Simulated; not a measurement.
# Ru4Tb2Si4, PBE: a self-consistent calculation at fixed positions

Program: an electronic-structure code (development build), plane waves with its own PAW datasets. The cell is strained, with displaced atoms. It was generated, and needn't be a real material.

## Input

Lengths are in Å, energies in eV and positions fractional. Keys for the starting density, mixing and convergence are left out.

```yaml
crystal:
  lattice:
    - [-2.058695, 2.057376, 4.774136]
    - [4.156712, 0.017695, 0.009378]
    - [2.094085, 6.147541, -4.74813]
  atoms:
    - { symbol: Ru, position: [0.130277, 0.315428, 0.603577] }
    - { symbol: Ru, position: [0.634191, 0.251031, 0.116176] }
    - { symbol: Ru, position: [0.373862, 0.723676, 0.867314] }
    - { symbol: Ru, position: [0.887987, 0.711792, 0.389209] }
    - { symbol: Tb, position: [0.99456, 0.024145, 0.98077] }
    - { symbol: Tb, position: [0.515741, 0.023821, 0.495907] }
    - { symbol: Si, position: [0.025053, 0.376089, 0.306972] }
    - { symbol: Si, position: [0.537406, 0.323781, 0.79648] }
    - { symbol: Si, position: [0.436521, 0.621232, 0.176372] }
    - { symbol: Si, position: [0.947036, 0.68538, 0.69184] }
kpoints:
  mp_grid: { grid: [4, 5, 3], shift: [0.5, 0.5, 0.0] }
magnetization:
  spin_polarized: false
scf:
  occupations: { method: fermi_dirac }
  lower_state_search: "off"
hamiltonian:
  pseudopotentials: { kind: paw }
  xc: pbe
basis:
  ecutwfc: 420
```

## Result

- Free energy: -45941.8200 eV per cell, -4594.1820 eV per atom (its zero depends on the PAW datasets)
- Energy extrapolated to zero smearing: -45940.9554 eV per cell
- Valence electrons: 118
- k-points at the start of the run: 30
- Spin: not polarised

Electrons near each atom are the smooth valence density's integral over a sphere (radii in Å: Ru 1.40, Tb 1.40, Si 1.40). The spheres may overlap, only waves up to 11 Å⁻¹ are summed, and the values aren't ionic charges.

| Atom | Electrons |
|---|---|
| Ru 1 | 15.67 |
| Ru 2 | 15.53 |
| Ru 3 | 15.58 |
| Ru 4 | 15.65 |
| Tb 5 | 16.89 |
| Tb 6 | 16.91 |
| Si 7 | 4.48 |
| Si 8 | 4.07 |
| Si 9 | 3.82 |
| Si 10 | 4.00 |

Long-wave Fourier components of the smooth valence density, as its integral over the cell times exp(-iG·r), in electrons:

| h k l | d, Å | Re | Im |
|---|---|---|---|
| 0 0 1 | 7.521 | -2.17 | 2.40 |
| 1 0 0 | 5.043 | 1.22 | 1.47 |
| 1 0 -1 | 4.772 | -22.4 | 0.84 |
| 0 1 0 | 3.817 | 13.4 | -3.63 |
| 1 -1 -1 | 3.805 | 28.4 | 0.81 |
| 1 0 1 | 3.777 | 20.2 | 0.64 |
| 0 0 2 | 3.760 | 26.7 | 3.74 |
| 0 1 1 | 3.657 | 1.80 | -1.35 |
| 1 -1 0 | 3.627 | -5.82 | 3.18 |
| 1 0 -2 | 3.453 | 2.10 | -1.05 |
| 1 -1 -2 | 3.202 | -1.39 | -2.26 |
| 0 1 -1 | 3.197 | 5.96 | -0.77 |
| 0 1 2 | 2.932 | -10.9 | -2.50 |
| 1 -1 1 | 2.907 | -9.56 | 5.06 |

This state isn't known to be the ground state.
